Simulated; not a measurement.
# CrO2H, a composed functional: a self-consistent calculation at fixed positions

Program: an electronic-structure code (development build), plane waves with its own PAW datasets. The cell matches entry 9012135 of the Crystallography Open Database, at 0.985 times its volume per atom.

## Input

Lengths are in Å, energies in eV and positions fractional. Keys for the starting density, mixing and convergence are left out.

```yaml
crystal:
  lattice:
    - [1.48199422, 0.85562655, 4.43421228]
    - [-1.48199422, 0.85562655, 4.43421228]
    - [0.0, -1.71126306, 4.43421228]
  atoms:
    - { symbol: Cr, position: [0.0, 0.0, 0.0], spin: 3.0 }
    - { symbol: O, position: [0.6075, 0.6075, 0.6075] }
    - { symbol: O, position: [0.4246, 0.4246, 0.4246] }
    - { symbol: H, position: [0.4903, 0.4903, 0.4903] }
kpoints:
  mp_grid: { grid: [4, 4, 4], shift: [0, 0, 0] }
magnetization:
  spin_polarized: true
scf:
  occupations: { method: fermi_dirac }
hamiltonian:
  pseudopotentials: { kind: paw }
  xc: { exchange: pbesol, correlation: pbesol, exx: { coeff: 0.36 } }
basis:
  ecutwfc: 420
```

## Result

The hybrid ran on the mesh above. Its free energy and density were then corrected to a 7×7×7 mesh, by adding the change that a PBEsol run showed between the two meshes.

- Free energy: -4504.8560 eV per cell, -1126.2140 eV per atom (its zero depends on the PAW datasets)
- Valence electrons: 27
- k-points at the start of the run: 13
- Spin: collinear
- Total spin moment of the cell: about 3.0 μB

Electrons near each atom are the smooth valence density's integral over a sphere (radii in Å: Cr 1.40, O 0.95, H 0.66). The spheres may overlap, only waves up to 11 Å⁻¹ are summed, and the values aren't ionic charges. The spin moments are the program's own, from other spheres that don't overlap.

| Atom | Electrons | Spin moment, μB |
|---|---|---|
| Cr 1 | 14.21 | 2.39 |
| O 2 | 5.91 | 0.02 |
| O 3 | 6.04 | 0.00 |
| H 4 | 1.36 | 0.00 |

Long-wave Fourier components of the smooth valence density, as the integral over the cell of the density times exp(-iG·r), in electrons:

| h k l | d, Å | Re | Im |
|---|---|---|---|
| 1 1 1 | 4.434 | 12.0 | -0.64 |
| 0 1 0 | 2.520 | 1.09 | 0.67 |
| 1 0 0 | 2.520 | 1.09 | 0.67 |
| 0 0 1 | 2.520 | 1.09 | 0.67 |
| 1 1 0 | 2.395 | 11.3 | -0.59 |
| 0 1 1 | 2.395 | 11.3 | -0.59 |
| 1 0 1 | 2.395 | 11.3 | -0.59 |
| 2 2 2 | 2.217 | 2.15 | 3.97 |
| 1 2 1 | 2.032 | 3.24 | 1.78 |
| 2 1 1 | 2.032 | 3.24 | 1.78 |
| 1 1 2 | 2.032 | 3.24 | 1.78 |
| 1 2 2 | 1.847 | 10.4 | -2.68 |
| 2 2 1 | 1.847 | 10.4 | -2.68 |
| 2 1 2 | 1.847 | 10.4 | -2.68 |

This state isn't known to be the ground state. The atoms' spin moments are those before the correction to the finer mesh. A hybrid can settle in a wrong state on a partly filled d or f shell, so these values are doubtful.
